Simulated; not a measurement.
# F6ZrV, a composed functional: a self-consistent calculation at fixed positions

Program: an electronic-structure code (development build), plane waves with its own PAW datasets. The cell is strained, with displaced atoms. It was generated, and needn't be a real material.

## Input

Lengths are in Å, energies in eV and positions fractional. Keys for the starting density, mixing and convergence are left out.

```yaml
crystal:
  lattice:
    - [0.000914, 4.086283, 4.084242]
    - [4.084481, 0.000494, 4.084662]
    - [4.080443, 4.082665, 0.004531]
  atoms:
    - { symbol: F, position: [0.242453, 0.740676, 0.240518] }
    - { symbol: F, position: [0.238252, 0.755547, 0.758201] }
    - { symbol: F, position: [0.753229, 0.243502, 0.743815] }
    - { symbol: F, position: [0.76007, 0.247507, 0.236568] }
    - { symbol: F, position: [0.227644, 0.246177, 0.76981] }
    - { symbol: F, position: [0.750013, 0.737361, 0.241559] }
    - { symbol: Zr, position: [0.995511, 0.011526, 0.005095] }
    - { symbol: V, position: [0.517223, 0.502499, 0.500509] }
kpoints:
  mp_grid: { grid: [4, 4, 4], shift: [0.0, 0.0, 0.0] }
magnetization:
  spin_polarized: false
scf:
  occupations: { method: fermi_dirac }
  lower_state_search: "off"
hamiltonian:
  pseudopotentials: { kind: paw }
  xc: { exchange: r2scan, correlation: pbe }
basis:
  ecutwfc: 500
```

## Result

- Free energy: -11978.7666 eV per cell, -1497.3458 eV per atom (its zero depends on the PAW datasets)
- Energy extrapolated to zero smearing: -11978.5924 eV per cell
- Valence electrons: 67
- k-points at the start of the run: 36
- Spin: not polarised

Electrons near each atom are the smooth valence density's integral over a sphere (radii in Å: F 0.96, Zr 1.40, V 1.40). The spheres may overlap, only waves up to 11 Å⁻¹ are summed, and the values aren't ionic charges.

| Atom | Electrons |
|---|---|
| F 1 | 6.80 |
| F 2 | 6.79 |
| F 3 | 6.81 |
| F 4 | 6.83 |
| F 5 | 6.82 |
| F 6 | 6.81 |
| Zr 7 | 10.61 |
| V 8 | 12.23 |

Long-wave Fourier components of the smooth valence density, as its integral over the cell times exp(-iG·r), in electrons:

| h k l | d, Å | Re | Im |
|---|---|---|---|
| 1 1 1 | 4.717 | -1.60 | 0.77 |
| 0 1 0 | 4.716 | -2.23 | -0.40 |
| 1 0 0 | 4.715 | 0.24 | 1.39 |
| 0 0 1 | 4.710 | 0.10 | -0.23 |
| 1 0 1 | 4.084 | 29.8 | -1.21 |
| 1 1 0 | 4.082 | 29.8 | -2.35 |
| 0 1 1 | 4.082 | 29.6 | 0.39 |
| 2 1 1 | 2.889 | 2.87 | -5.08 |
| 1 -1 0 | 2.888 | 2.75 | 0.23 |
| 1 2 1 | 2.888 | 2.67 | -1.81 |
| 1 1 2 | 2.886 | 2.83 | -3.20 |
| 0 1 -1 | 2.886 | 2.88 | -1.57 |
| 1 0 -1 | 2.885 | 3.05 | -1.93 |
| 2 0 1 | 2.464 | -2.02 | 1.72 |

This state isn't known to be the ground state.
